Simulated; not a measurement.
# CaTiO3, PBE: a self-consistent calculation at fixed positions

Program: an electronic-structure code (development build), plane waves with its own PAW datasets. The cell matches entry 1567490 of the Crystallography Open Database, at 0.980 times its volume per atom.

## Input

Lengths are in Å, energies in eV and positions fractional. Keys for the starting density, mixing and convergence are left out.

```yaml
crystal:
  lattice:
    - [3.87011434, 0.0, 0.0]
    - [0.0, 3.87011434, 0.0]
    - [0.0, 0.0, 3.87011434]
  atoms:
    - { symbol: Ca, position: [0.0, 0.0, 0.0] }
    - { symbol: Ti, position: [0.5, 0.5, 0.5] }
    - { symbol: O, position: [0.0, 0.5, 0.5] }
    - { symbol: O, position: [0.5, 0.0, 0.5] }
    - { symbol: O, position: [0.5, 0.5, 0.0] }
kpoints:
  mp_grid: { grid: [5, 5, 5], shift: [0.5, 0.5, 0.5] }
magnetization:
  spin_polarized: false
scf:
  occupations: { method: fermi_dirac }
  lower_state_search: "off"
hamiltonian:
  pseudopotentials: { kind: paw }
  xc: pbe
basis:
  ecutwfc: 420
```

## Result

- Free energy: -6026.8250 eV per cell, -1205.3650 eV per atom (its zero depends on the PAW datasets)
- Energy extrapolated to zero smearing: -6026.8250 eV per cell
- Valence electrons: 40
- k-points at the start of the run: 10
- Spin: not polarised

Electrons near each atom are the smooth valence density's integral over a sphere (radii in Å: Ca 1.40, Ti 1.40, O 0.95). The spheres may overlap, only waves up to 11 Å⁻¹ are summed, and the values aren't ionic charges.

| Atom | Electrons |
|---|---|
| Ca 1 | 8.35 |
| Ti 2 | 12.23 |
| O 3 | 5.74 |
| O 4 | 5.74 |
| O 5 | 5.74 |

Long-wave Fourier components of the smooth valence density, as its integral over the cell times exp(-iG·r), in electrons:

| h k l | d, Å | Re | Im |
|---|---|---|---|
| 0 0 1 | 3.870 | -6.92 | 0.00 |
| 0 1 0 | 3.870 | -6.92 | 0.00 |
| 1 0 0 | 3.870 | -6.92 | 0.00 |
| 0 1 1 | 2.737 | 7.55 | 0.00 |
| 0 1 -1 | 2.737 | 7.55 | 0.00 |
| 1 0 1 | 2.737 | 7.55 | 0.00 |
| 1 0 -1 | 2.737 | 7.55 | 0.00 |
| 1 1 0 | 2.737 | 7.55 | 0.00 |
| 1 -1 0 | 2.737 | 7.55 | 0.00 |
| 1 1 1 | 2.234 | 9.22 | 0.00 |
| 1 1 -1 | 2.234 | 9.22 | 0.00 |
| 1 -1 1 | 2.234 | 9.22 | 0.00 |
| 1 -1 -1 | 2.234 | 9.22 | 0.00 |
| 0 0 2 | 1.935 | 16.7 | 0.00 |

This state isn't known to be the ground state.
